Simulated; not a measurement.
# O4Bi2IEr, PBEsol: a self-consistent calculation at fixed positions

Program: an electronic-structure code (development build), plane waves with its own PAW datasets. The cell is a slab in vacuum. It was generated, and needn't be a real material.

## Input

Lengths are in Å, energies in eV and positions fractional. Keys for the starting density, mixing and convergence are left out.

```yaml
crystal:
  lattice:
    - [3.794671, 0.0, 0.0]
    - [-0.016342, -3.975282, 0.0]
    - [0.0, 0.0, 25.48829864]
  atoms:
    - { symbol: O, position: [0.510798, 0.016551, 0.34088619] }
    - { symbol: O, position: [0.011956, 0.464807, 0.33348636] }
    - { symbol: O, position: [0.490254, 0.992184, 0.6142905] }
    - { symbol: O, position: [0.018028, 0.503282, 0.60861083] }
    - { symbol: Bi, position: [0.554777, 0.490581, 0.37654601] }
    - { symbol: Bi, position: [0.430794, 0.44046, 0.57308508] }
    - { symbol: I, position: [0.017077, 0.988558, 0.47158704] }
    - { symbol: Er, position: [0.939437, 0.991867, 0.66651364], spin: 3.0 }
kpoints:
  mp_grid: { grid: [5, 5, 1], shift: [0.5, 0.0, 0.0] }
magnetization:
  spin_polarized: true
scf:
  occupations: { method: gaussian, width: 0.1364 }
hamiltonian:
  pseudopotentials: { kind: paw }
  xc: pbesol
efield:
  axis: 3
  dipole_correction: true
basis:
  ecutwfc: 420
```

## Result

- Free energy: -46129.2875 eV per cell, -5766.1609 eV per atom (its zero depends on the PAW datasets)
- Energy extrapolated to zero smearing: -46129.2395 eV per cell
- Valence electrons: 93
- k-points at the start of the run: 13
- Spin: collinear
- Total spin moment of the cell: about 1.1 μB

Electrons near each atom are the smooth valence density's integral over a sphere (radii in Å: O 0.95, Bi 1.40, I 1.40, Er 1.40). The spheres may overlap, only waves up to 11 Å⁻¹ are summed, and the values aren't ionic charges. The spin moments are the program's own, from other spheres that don't overlap.

| Atom | Electrons | Spin moment, μB |
|---|---|---|
| O 1 | 5.45 | -0.62 |
| O 2 | 5.46 | -0.55 |
| O 3 | 5.72 | 0.01 |
| O 4 | 5.83 | 0.01 |
| Bi 5 | 12.86 | -0.02 |
| Bi 6 | 13.21 | 0.00 |
| I 7 | 15.07 | -0.06 |
| Er 8 | 19.97 | 2.38 |

Long-wave Fourier components of the smooth valence density, as its integral over the cell times exp(-iG·r), in electrons:

| h k l | d, Å | Re | Im |
|---|---|---|---|
| 0 0 1 | 25.488 | -66.7 | 9.52 |
| 0 0 2 | 12.744 | 10.3 | -10.9 |
| 0 0 3 | 8.496 | 30.9 | 4.76 |
| 0 0 4 | 6.372 | -31.5 | 2.02 |
| 0 0 5 | 5.098 | 4.26 | -4.61 |
| 0 0 6 | 4.248 | 18.3 | 4.87 |
| 0 1 0 | 3.975 | 10.1 | -3.73 |
| 0 1 1 | 3.928 | -6.36 | 18.1 |
| 0 1 -1 | 3.928 | -4.32 | -12.3 |
| 0 1 2 | 3.795 | -2.65 | -13.2 |
| 0 1 -2 | 3.795 | -2.60 | 11.4 |
| 1 0 0 | 3.795 | 9.47 | 3.11 |
| 1 0 1 | 3.753 | -6.02 | 13.3 |
| 1 0 -1 | 3.753 | -4.07 | -13.0 |

This state isn't known to be the ground state. An open f shell has many self-consistent states, and a run often ends in a higher one.
